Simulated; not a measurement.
# Ir4, PBE: a self-consistent calculation at fixed positions

Program: an electronic-structure code (development build), plane waves with its own PAW datasets. The cell is a known structure type with other elements put in, then strained and with its atoms displaced. It was generated, and needn't be a real material.

## Input

Lengths are in Å, energies in eV and positions fractional. Keys for the starting density, mixing and convergence are left out.

```yaml
crystal:
  lattice:
    - [1.96024, 3.409189, -0.008745]
    - [2.005949, -3.436194, 0.015194]
    - [-0.00644, 0.014125, -4.088991]
  atoms:
    - { symbol: Ir, position: [0.168838, 0.860371, 0.927853] }
    - { symbol: Ir, position: [0.345483, 0.635809, 0.434868] }
    - { symbol: Ir, position: [0.84336, 0.141918, 0.068991] }
    - { symbol: Ir, position: [0.669689, 0.36435, 0.576535] }
kpoints:
  mp_grid: { grid: [5, 5, 5], shift: [0.0, 0.5, 0.0] }
magnetization:
  spin_polarized: false
scf:
  occupations: { method: gaussian, width: 0.1015 }
  lower_state_search: "off"
hamiltonian:
  pseudopotentials: { kind: paw }
  xc: pbe
basis:
  ecutwfc: 420
```

## Result

- Free energy: -47734.4657 eV per cell, -11933.6164 eV per atom (its zero depends on the PAW datasets)
- Energy extrapolated to zero smearing: -47734.4566 eV per cell
- Valence electrons: 68
- k-points at the start of the run: 63
- Spin: not polarised

Electrons near each atom are the smooth valence density's integral over a sphere (radii in Å: Ir 1.40). The spheres may overlap, only waves up to 11 Å⁻¹ are summed, and the values aren't ionic charges.

| Atom | Electrons |
|---|---|
| Ir 1 | 17.14 |
| Ir 2 | 17.13 |
| Ir 3 | 17.11 |
| Ir 4 | 17.19 |

Long-wave Fourier components of the smooth valence density, as its integral over the cell times exp(-iG·r), in electrons:

| h k l | d, Å | Re | Im |
|---|---|---|---|
| 0 0 1 | 4.089 | 0.04 | 1.04 |
| 0 1 0 | 3.452 | -0.54 | -0.09 |
| 1 -1 0 | 3.422 | -13.9 | 0.54 |
| 1 0 0 | 3.412 | -0.07 | 0.11 |
| 0 1 -1 | 2.646 | 20.3 | -0.10 |
| 1 -1 1 | 2.633 | 13.5 | -1.01 |
| 0 1 1 | 2.630 | 19.9 | -0.56 |
| 1 0 1 | 2.620 | 16.1 | -0.56 |
| 1 0 -1 | 2.619 | 16.1 | -0.25 |
| 1 -1 -1 | 2.615 | -14.5 | 0.52 |
| 0 0 2 | 2.045 | 14.9 | -0.39 |
| 1 -2 0 | 1.989 | -0.29 | -0.23 |
| 1 1 0 | 1.983 | 22.2 | -1.04 |
| 2 -1 0 | 1.966 | -0.11 | -0.27 |

This state isn't known to be the ground state.
